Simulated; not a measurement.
# F6NbRb2, a composed functional: a self-consistent calculation at fixed positions

Program: an electronic-structure code (development build), plane waves with its own PAW datasets. The cell is a crystal's, with a point defect. It was generated, and needn't be a real material.

## Input

Lengths are in Å, energies in eV and positions fractional. Keys for the starting density, mixing and convergence are left out.

```yaml
crystal:
  lattice:
    - [2.607321, 5.134654, -0.067851]
    - [-3.124039, 5.432982, -0.131461]
    - [0.0503, -0.090995, 4.952442]
  atoms:
    - { symbol: F, position: [0.022897, 0.985109, 0.014004] }
    - { symbol: F, position: [0.151366, 0.695603, 0.216393] }
    - { symbol: F, position: [0.162529, 0.152411, 0.199665] }
    - { symbol: F, position: [0.689491, 0.163109, 0.199561] }
    - { symbol: F, position: [0.859942, 0.311751, 0.798946] }
    - { symbol: Nb, position: [0.320457, 0.845413, 0.7969] }
    - { symbol: F, position: [0.844044, 0.834377, 0.796315] }
    - { symbol: Rb, position: [0.320131, 0.343795, 0.66362] }
    - { symbol: Rb, position: [0.6729, 0.659912, 0.313574] }
kpoints:
  mp_grid: { grid: [4, 4, 4], shift: [0.5, 0.0, 0.5] }
magnetization:
  spin_polarized: false
scf:
  occupations: { method: gaussian, width: 0.0348 }
  lower_state_search: "off"
hamiltonian:
  pseudopotentials: { kind: paw }
  xc: { exchange: r2scan, correlation: pbe }
total_charge: 2
basis:
  ecutwfc: 500
```

## Result

- Free energy: -15976.0618 eV per cell, -1775.1180 eV per atom (its zero depends on the PAW datasets)
- Energy extrapolated to zero smearing: -15976.0555 eV per cell
- Valence electrons: 71
- k-points at the start of the run: 32
- Spin: not polarised

Electrons near each atom are the smooth valence density's integral over a sphere (radii in Å: F 0.96, Nb 1.40, Rb 1.40). The spheres may overlap, only waves up to 11 Å⁻¹ are summed, and the values aren't ionic charges.

| Atom | Electrons |
|---|---|
| F 1 | 6.65 |
| F 2 | 6.53 |
| F 3 | 6.55 |
| F 4 | 6.46 |
| F 5 | 6.55 |
| Nb 6 | 10.77 |
| F 7 | 6.54 |
| Rb 8 | 7.42 |
| Rb 9 | 7.42 |

Long-wave Fourier components of the smooth valence density, as its integral over the cell times exp(-iG·r), in electrons:

| h k l | d, Å | Re | Im |
|---|---|---|---|
| 1 1 0 | 5.261 | 9.72 | -3.77 |
| 0 1 0 | 5.243 | 10.2 | 3.23 |
| 0 0 1 | 4.949 | 12.4 | 1.66 |
| 1 0 0 | 4.820 | 9.08 | -3.66 |
| 1 1 -1 | 3.671 | 8.06 | -1.04 |
| 0 1 -1 | 3.663 | 13.2 | 0.57 |
| 1 1 1 | 3.542 | 12.6 | -3.05 |
| 0 1 1 | 3.538 | 9.15 | 0.95 |
| 1 0 -1 | 3.454 | 8.87 | 0.04 |
| 1 0 1 | 3.452 | 10.4 | -0.94 |
| 1 2 0 | 3.131 | 4.46 | -0.64 |
| 2 1 0 | 2.863 | 1.46 | -0.96 |
| 1 -1 0 | 2.855 | 1.66 | -1.63 |
| 1 2 -1 | 2.698 | -1.30 | -0.18 |

This state isn't known to be the ground state.
